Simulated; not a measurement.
# Ru2F6, r2SCAN: a self-consistent calculation at fixed positions

Program: an electronic-structure code (development build), plane waves with its own PAW datasets. The cell is a known structure type with other elements put in, at an estimated volume. It was generated, and needn't be a real material.

## Input

Lengths are in Å, energies in eV and positions fractional. Keys for the starting density, mixing and convergence are left out.

```yaml
crystal:
  lattice:
    - [0.0, 3.98502848, 3.98502848]
    - [3.98502848, 0.0, 3.98502848]
    - [3.98502848, 3.98502848, 0.0]
  atoms:
    - { symbol: Ru, position: [0.0, 0.0, 0.0], spin: 5.0 }
    - { symbol: Ru, position: [0.5, 0.5, 0.5], spin: -5.0 }
    - { symbol: F, position: [0.75, 0.25, 0.25] }
    - { symbol: F, position: [0.25, 0.75, 0.75] }
    - { symbol: F, position: [0.25, 0.75, 0.25] }
    - { symbol: F, position: [0.75, 0.25, 0.75] }
    - { symbol: F, position: [0.25, 0.25, 0.75] }
    - { symbol: F, position: [0.75, 0.75, 0.25] }
kpoints:
  mp_grid: { grid: [4, 4, 4], shift: [0.0, 0.0, 0.0] }
magnetization:
  spin_polarized: true
scf:
  occupations: { method: fermi_dirac, width: 0.0974 }
  lower_state_search: "off"
hamiltonian:
  pseudopotentials: { kind: paw }
  xc: r2scan
basis:
  ecutwfc: 500
```

## Result

- Free energy: -16636.3608 eV per cell, -2079.5451 eV per atom (its zero depends on the PAW datasets)
- Energy extrapolated to zero smearing: -16636.2828 eV per cell
- Valence electrons: 74
- k-points at the start of the run: 8
- Spin: collinear
- Total spin moment of the cell: about -2.2 μB

Electrons near each atom are the smooth valence density's integral over a sphere (radii in Å: Ru 1.40, F 0.96). The spheres may overlap, only waves up to 11 Å⁻¹ are summed, and the values aren't ionic charges. The spin moments are the program's own, from other spheres that don't overlap.

| Atom | Electrons | Spin moment, μB |
|---|---|---|
| Ru 1 | 15.26 | -0.71 |
| Ru 2 | 15.26 | -0.71 |
| F 3 | 6.76 | -0.06 |
| F 4 | 6.76 | -0.06 |
| F 5 | 6.76 | -0.06 |
| F 6 | 6.76 | -0.06 |
| F 7 | 6.76 | -0.06 |
| F 8 | 6.76 | -0.06 |

Long-wave Fourier components of the smooth valence density, as its integral over the cell times exp(-iG·r), in electrons:

| h k l | d, Å | Re | Im |
|---|---|---|---|
| 0 1 1 | 3.985 | 35.1 | 0.00 |
| 1 0 1 | 3.985 | 35.1 | 0.00 |
| 1 1 0 | 3.985 | 35.1 | 0.00 |
| 1 1 2 | 2.818 | 7.29 | 0.00 |
| 1 2 1 | 2.818 | 7.29 | 0.00 |
| 1 -1 0 | 2.818 | 7.29 | 0.00 |
| 2 1 1 | 2.818 | 7.29 | 0.00 |
| 0 1 -1 | 2.818 | 7.29 | 0.00 |
| 1 0 -1 | 2.818 | 7.29 | 0.00 |
| 2 2 2 | 2.301 | -12.9 | 0.00 |
| 0 2 0 | 2.301 | -12.9 | 0.00 |
| 2 0 0 | 2.301 | -12.9 | 0.00 |
| 0 0 2 | 2.301 | -12.9 | 0.00 |
| 0 2 2 | 1.992 | 35.3 | 0.00 |

This state isn't known to be the ground state.
